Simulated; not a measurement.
# MgCIr3, r2SCAN with spin-orbit coupling: a self-consistent calculation at fixed positions

Program: an electronic-structure code (development build), plane waves with its own PAW datasets. The cell is a known structure type with other elements put in, then strained and with its atoms displaced. It was generated, and needn't be a real material.

## Input

Lengths are in Å, energies in eV and positions fractional. Keys for the starting density, mixing and convergence are left out.

```yaml
crystal:
  lattice:
    - [3.986628, 0.015889, -0.0369]
    - [0.015889, 3.976437, -0.059579]
    - [-0.0369, -0.059579, 3.947453]
  atoms:
    - { symbol: Mg, position: [0.025248, 0.971017, 0.992474] }
    - { symbol: C, position: [0.533519, 0.477953, 0.516113] }
    - { symbol: Ir, position: [0.975736, 0.50348, 0.442366], spin: 1, spin_axis: [-0.00935, -0.01509, 0.99984] }
    - { symbol: Ir, position: [0.462298, 0.969862, 0.521953], spin: 1, spin_axis: [-0.00935, -0.01509, 0.99984] }
    - { symbol: Ir, position: [0.519483, 0.432637, 0.977774], spin: 1, spin_axis: [-0.00935, -0.01509, 0.99984] }
kpoints:
  mp_grid: { grid: [5, 5, 5], shift: [0.0, 0.0, 0.0] }
magnetization:
  noncollinear: true
  spin_orbit: true
scf:
  occupations: { method: fermi_dirac }
hamiltonian:
  pseudopotentials: { kind: paw_fr }
  xc: r2scan
basis:
  ecutwfc: 500
```

## Result

- Free energy: -37948.0309 eV per cell, -7589.6062 eV per atom (its zero depends on the PAW datasets)
- Energy extrapolated to zero smearing: -37947.9878 eV per cell
- Valence electrons: 65
- k-points at the start of the run: 125
- Spin: spinor wavefunctions, with every site's spin moment under 0.01 μB

Electrons near each atom are the smooth valence density's integral over a sphere (radii in Å: Mg 1.40, C 1.06, Ir 1.40). The spheres may overlap, only waves up to 11 Å⁻¹ are summed, and the values aren't ionic charges.

| Atom | Electrons |
|---|---|
| Mg 1 | 9.44 |
| C 2 | 4.84 |
| Ir 3 | 16.64 |
| Ir 4 | 16.54 |
| Ir 5 | 16.65 |

Long-wave Fourier components of the smooth valence density, as its integral over the cell times exp(-iG·r), in electrons:

| h k l | d, Å | Re | Im |
|---|---|---|---|
| 1 0 0 | 3.986 | -6.95 | -0.17 |
| 0 1 0 | 3.975 | -6.41 | -1.42 |
| 0 0 1 | 3.946 | -6.35 | -0.28 |
| 0 1 -1 | 2.843 | -0.34 | -7.79 |
| 1 0 -1 | 2.830 | -0.68 | 6.20 |
| 1 1 0 | 2.825 | 0.12 | -2.41 |
| 1 -1 0 | 2.804 | -2.09 | -10.0 |
| 1 0 1 | 2.779 | 0.69 | -5.34 |
| 0 1 1 | 2.759 | 0.45 | -0.74 |
| 1 1 -1 | 2.335 | 25.2 | 3.24 |
| 1 -1 1 | 2.295 | 24.3 | -0.82 |
| 1 -1 -1 | 2.277 | 23.5 | -6.42 |
| 1 1 1 | 2.261 | 23.8 | 9.09 |
| 2 0 0 | 1.993 | 22.5 | 0.62 |

This state isn't known to be the ground state.
